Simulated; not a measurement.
# Au7Gd7, a composed functional: a self-consistent calculation at fixed positions

Program: an electronic-structure code (development build), plane waves with its own PAW datasets. The cell is a slab in vacuum. It was generated, and needn't be a real material.

## Input

Lengths are in Å, energies in eV and positions fractional. Keys for the starting density, mixing and convergence are left out.

```yaml
crystal:
  lattice:
    - [3.603695, 0.0, 0.0]
    - [-0.199607, -8.217122, 0.0]
    - [0.0, 0.0, 28.06605406]
  atoms:
    - { symbol: Au, position: [0.057077, 0.685838, 0.34396998] }
    - { symbol: Au, position: [0.821228, 0.307341, 0.38941064] }
    - { symbol: Au, position: [0.016889, 0.910527, 0.45996744] }
    - { symbol: Au, position: [0.989416, 0.456703, 0.51208074] }
    - { symbol: Au, position: [0.907908, 0.074735, 0.56510956] }
    - { symbol: Au, position: [0.981706, 0.69439, 0.63715834] }
    - { symbol: Au, position: [0.986431, 0.315344, 0.69714303] }
    - { symbol: Gd, position: [0.532685, 0.36813, 0.30285697] }
    - { symbol: Gd, position: [0.4797, 0.994305, 0.35971943] }
    - { symbol: Gd, position: [0.501484, 0.588212, 0.42055966] }
    - { symbol: Gd, position: [0.461775, 0.196149, 0.47676819] }
    - { symbol: Gd, position: [0.48967, 0.80055, 0.54066567] }
    - { symbol: Gd, position: [0.382645, 0.359214, 0.60601181] }
    - { symbol: Gd, position: [0.405336, 0.961402, 0.6665055] }
kpoints:
  mp_grid: { grid: [5, 3, 1], shift: [0.5, 0.5, 0.0] }
magnetization:
  spin_polarized: false
scf:
  occupations: { method: fermi_dirac }
  lower_state_search: "off"
hamiltonian:
  pseudopotentials: { kind: paw }
  xc: { exchange: { pbe: 0.28, rpw86: 0.72 }, correlation: pbe }
efield:
  axis: 3
  dipole_correction: true
basis:
  ecutwfc: 420
```

## Result

- Free energy: -158051.2562 eV per cell, -11289.3754 eV per atom (its zero depends on the PAW datasets)
- Energy extrapolated to zero smearing: -158049.4706 eV per cell
- Valence electrons: 259
- k-points at the start of the run: 8
- Spin: not polarised

Electrons near each atom are the smooth valence density's integral over a sphere (radii in Å: Au 1.40, Gd 1.40). The spheres may overlap, only waves up to 11 Å⁻¹ are summed, and the values aren't ionic charges.

| Atom | Electrons |
|---|---|
| Au 1 | 17.85 |
| Au 2 | 17.98 |
| Au 3 | 17.87 |
| Au 4 | 17.83 |
| Au 5 | 17.87 |
| Au 6 | 17.79 |
| Au 7 | 17.70 |
| Gd 8 | 15.87 |
| Gd 9 | 15.82 |
| Gd 10 | 15.90 |
| Gd 11 | 15.91 |
| Gd 12 | 15.86 |
| Gd 13 | 15.79 |
| Gd 14 | 15.81 |

Long-wave Fourier components of the smooth valence density, as the integral over the cell of the density times exp(-iG·r), in electrons:

| h k l | d, Å | Re | Im |
|---|---|---|---|
| 0 0 1 | 28.066 | -189 | -2.14 |
| 0 0 2 | 14.033 | 45.9 | 5.23 |
| 0 0 3 | 9.355 | 44.2 | -6.70 |
| 0 1 0 | 8.217 | -5.23 | -14.7 |
| 0 1 1 | 7.886 | 1.33 | 17.2 |
| 0 1 -1 | 7.886 | -4.85 | -6.58 |
| 0 1 2 | 7.091 | 11.6 | -3.99 |
| 0 1 -2 | 7.091 | 12.9 | 17.6 |
| 0 0 4 | 7.016 | -34.4 | 2.83 |
| 0 1 3 | 6.174 | -15.3 | 0.53 |
| 0 1 -3 | 6.174 | -6.96 | -0.37 |
| 0 0 5 | 5.613 | -16.9 | 5.16 |
| 0 1 4 | 5.336 | 5.46 | -11.3 |
| 0 1 -4 | 5.336 | -1.92 | -20.2 |

This state isn't known to be the ground state. Spin polarisation was switched off, and a magnetic state may lie much lower.
